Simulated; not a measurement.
# Y2O4Cu2, r2SCAN +U: a self-consistent calculation at fixed positions

Program: an electronic-structure code (development build), plane waves with its own PAW datasets. The cell matches entry 1531596 of the Crystallography Open Database, at 1.049 times its volume per atom.

## Input

Lengths are in Å, energies in eV and positions fractional. Keys for the starting density, mixing and convergence are left out.

```yaml
crystal:
  lattice:
    - [3.59584869, 0.0, 0.0]
    - [-1.79792435, 3.11409215, 0.0]
    - [0.0, 0.0, 11.58715422]
  atoms:
    - { symbol: "Y", position: [0.0, 0.0, 0.0] }
    - { symbol: "Y", position: [0.0, 0.0, 0.5] }
    - { symbol: O, position: [0.3333, 0.6667, 0.0905] }
    - { symbol: O, position: [0.6666, 0.3333, 0.5905] }
    - { symbol: O, position: [0.3333, 0.6667, 0.4095] }
    - { symbol: O, position: [0.6667, 0.3334, 0.9095] }
    - { symbol: Cu, position: [0.3333, 0.6667, 0.25] }
    - { symbol: Cu, position: [0.6666, 0.3333, 0.75] }
kpoints:
  mp_grid: { grid: [6, 6, 2], shift: [0.0, 0.0, 0.0] }
magnetization:
  spin_polarized: true
scf:
  occupations: { method: fermi_dirac }
hamiltonian:
  pseudopotentials: { kind: paw }
  xc: r2scan
  hubbard:
    projectors: all-electron-ortho-atomic
    sites: [{ species: Cu, l: d, u_eff: 1.2 }]
basis:
  ecutwfc: 500
```

## Result

- Free energy: -23266.1190 eV per cell, -2908.2649 eV per atom (its zero depends on the PAW datasets)
- Energy extrapolated to zero smearing: -23266.1190 eV per cell
- Valence electrons: 84
- k-points at the start of the run: 40
- Spin: collinear, with every site's spin moment under 0.01 μB

Electrons near each atom are the smooth valence density's integral over a sphere (radii in Å: Y 1.40, O 0.95, Cu 1.40). The spheres may overlap, only waves up to 11 Å⁻¹ are summed, and the values aren't ionic charges.

| Atom | Electrons |
|---|---|
| Y 1 | 8.84 |
| Y 2 | 8.84 |
| O 3 | 5.74 |
| O 4 | 5.74 |
| O 5 | 5.74 |
| O 6 | 5.74 |
| Cu 7 | 18.91 |
| Cu 8 | 18.91 |

Long-wave Fourier components of the smooth valence density, as its integral over the cell times exp(-iG·r), in electrons:

| h k l | d, Å | Re | Im |
|---|---|---|---|
| 0 0 2 | 5.794 | -8.37 | 0.00 |
| 1 -1 0 | 3.114 | -13.3 | -0.01 |
| 1 0 0 | 3.114 | -13.3 | -0.01 |
| 0 1 0 | 3.114 | -13.3 | 0.00 |
| 1 -1 1 | 3.007 | 33.7 | 0.01 |
| 1 -1 -1 | 3.007 | -33.7 | -0.01 |
| 1 0 1 | 3.007 | -33.7 | -0.01 |
| 1 0 -1 | 3.007 | 33.7 | 0.01 |
| 0 1 1 | 3.007 | 33.7 | 0.00 |
| 0 1 -1 | 3.007 | -33.7 | 0.00 |
| 0 0 4 | 2.897 | 27.5 | 0.00 |
| 1 -1 2 | 2.743 | 19.8 | 0.00 |
| 1 -1 -2 | 2.743 | 19.8 | 0.00 |
| 1 0 2 | 2.743 | 19.8 | 0.01 |

This state isn't known to be the ground state.
